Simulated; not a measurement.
# S4CuZr, a composed functional: a self-consistent calculation at fixed positions

Program: an electronic-structure code (development build), plane waves with its own PAW datasets. The cell is a known structure type with other elements put in, at an estimated volume. It was generated, and needn't be a real material.

## Input

Lengths are in Å, energies in eV and positions fractional. Keys for the starting density, mixing and convergence are left out.

```yaml
crystal:
  lattice:
    - [5.747503, 0.0, 0.0]
    - [0.0, 3.456981, 0.0]
    - [0.0, 0.0, 5.841724]
  atoms:
    - { symbol: S, position: [0.25, 0.0, 0.33] }
    - { symbol: S, position: [0.75, 0.0, 0.67] }
    - { symbol: Cu, position: [0.0, 0.0, 0.0], spin: 1.0 }
    - { symbol: S, position: [0.25, 0.5, 0.83] }
    - { symbol: S, position: [0.75, 0.5, 0.17] }
    - { symbol: Zr, position: [0.0, 0.5, 0.5] }
kpoints:
  mp_grid: { grid: [3, 5, 3], shift: [0, 0, 0] }
magnetization:
  spin_polarized: true
scf:
  occupations: { method: fermi_dirac }
hamiltonian:
  pseudopotentials: { kind: paw }
  xc: { exchange: pbe, correlation: pbe, exx: { coeff: 0.256 } }
basis:
  ecutwfc: 420
```

## Result

- Free energy: -14423.5331 eV per cell, -2403.9222 eV per atom (its zero depends on the PAW datasets)
- Energy extrapolated to zero smearing: -14423.5252 eV per cell
- Valence electrons: 55
- k-points at the start of the run: 15
- Spin: collinear
- Total spin moment of the cell: about 1.4 μB

Electrons near each atom are the smooth valence density's integral over a sphere (radii in Å: S 1.32, Cu 1.40, Zr 1.40). The spheres may overlap, only waves up to 11 Å⁻¹ are summed, and the values aren't ionic charges. The spin moments are the program's own, from other spheres that don't overlap.

| Atom | Electrons | Spin moment, μB |
|---|---|---|
| S 1 | 5.40 | 0.10 |
| S 2 | 5.40 | 0.10 |
| Cu 3 | 18.59 | 0.34 |
| S 4 | 5.28 | 0.29 |
| S 5 | 5.28 | 0.29 |
| Zr 6 | 10.33 | 0.00 |

Long-wave Fourier components of the smooth valence density, as its integral over the cell times exp(-iG·r), in electrons:

| h k l | d, Å | Re | Im |
|---|---|---|---|
| 0 0 1 | 5.842 | 7.88 | 0.00 |
| 1 0 0 | 5.747 | 26.9 | 0.00 |
| 1 0 1 | 4.097 | 8.22 | 0.00 |
| 1 0 -1 | 4.097 | 8.32 | 0.00 |
| 0 1 0 | 3.457 | 8.49 | 0.00 |
| 0 1 1 | 2.975 | 15.3 | 0.00 |
| 0 1 -1 | 2.975 | 15.3 | 0.00 |
| 1 1 0 | 2.962 | 8.68 | 0.00 |
| 1 -1 0 | 2.962 | 8.68 | 0.00 |
| 0 0 2 | 2.921 | 14.7 | 0.00 |
| 2 0 0 | 2.874 | 10.2 | 0.00 |
| 1 1 1 | 2.642 | 11.4 | 0.00 |
| 1 1 -1 | 2.642 | 25.6 | 0.00 |
| 1 -1 1 | 2.642 | 11.4 | 0.00 |

This state isn't known to be the ground state.
